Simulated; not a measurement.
# Br6C2H2, r2SCAN: a self-consistent calculation at fixed positions

Program: an electronic-structure code (development build), plane waves with its own PAW datasets. The cell matches entry 1504397 of the Crystallography Open Database, at 1.000 times its volume per atom.

## Input

Lengths are in Å, energies in eV and positions fractional. Keys for the starting density, mixing and convergence are left out.

```yaml
crystal:
  lattice:
    - [6.312705, 0.0, 0.0]
    - [-3.156353, 5.466967, 0.0]
    - [0.0, 0.0, 7.151912]
  atoms:
    - { symbol: Br, position: [0.69166, 0.63432, 0.0] }
    - { symbol: Br, position: [0.05734, 0.69166, 0.5] }
    - { symbol: Br, position: [0.36568, 0.05734, 0.0] }
    - { symbol: Br, position: [0.30834, 0.36568, 0.5] }
    - { symbol: Br, position: [0.94266, 0.30834, 0.0] }
    - { symbol: Br, position: [0.63432, 0.94266, 0.5] }
    - { symbol: C, position: [0.6667, 0.3333, 0.08] }
    - { symbol: C, position: [0.3334, 0.6667, 0.58] }
    - { symbol: H, position: [0.6667, 0.3333, 0.231] }
    - { symbol: H, position: [0.3334, 0.6667, 0.731] }
kpoints:
  mp_grid: { grid: [4, 4, 3], shift: [0.0, 0.0, 0.5] }
magnetization:
  spin_polarized: false
scf:
  occupations: { method: fermi_dirac }
  lower_state_search: "off"
hamiltonian:
  pseudopotentials: { kind: paw }
  xc: r2scan
basis:
  ecutwfc: 500
```

## Result

- Free energy: -17292.0001 eV per cell, -1729.2000 eV per atom (its zero depends on the PAW datasets)
- Energy extrapolated to zero smearing: -17292.0001 eV per cell
- Valence electrons: 52
- k-points at the start of the run: 26
- Spin: not polarised

Electrons near each atom are the smooth valence density's integral over a sphere (radii in Å: Br 1.40, C 1.06, H 0.66). The spheres may overlap, only waves up to 11 Å⁻¹ are summed, and the values aren't ionic charges.

| Atom | Electrons |
|---|---|
| Br 1 | 6.21 |
| Br 2 | 6.21 |
| Br 3 | 6.21 |
| Br 4 | 6.21 |
| Br 5 | 6.21 |
| Br 6 | 6.21 |
| C 7 | 4.11 |
| C 8 | 4.11 |
| H 9 | 0.89 |
| H 10 | 0.89 |

Long-wave Fourier components of the smooth valence density, as its integral over the cell times exp(-iG·r), in electrons:

| h k l | d, Å | Re | Im |
|---|---|---|---|
| 0 1 0 | 5.467 | -5.01 | 0.00 |
| 1 -1 0 | 5.467 | -5.01 | 0.00 |
| 1 0 0 | 5.467 | -5.01 | 0.00 |
| 0 1 1 | 4.343 | -3.65 | -9.46 |
| 0 1 -1 | 4.343 | 3.65 | -9.46 |
| 1 -1 1 | 4.343 | -3.65 | -9.46 |
| 1 -1 -1 | 4.343 | 3.65 | -9.46 |
| 1 0 1 | 4.343 | 3.65 | 9.46 |
| 1 0 -1 | 4.343 | -3.65 | 9.46 |
| 0 0 2 | 3.576 | 23.1 | -5.00 |
| 1 -2 0 | 3.156 | -2.51 | 0.00 |
| 1 1 0 | 3.156 | -2.51 | 0.00 |
| 2 -1 0 | 3.156 | -2.51 | 0.00 |
| 0 1 2 | 2.993 | -1.08 | 1.93 |

This state isn't known to be the ground state.
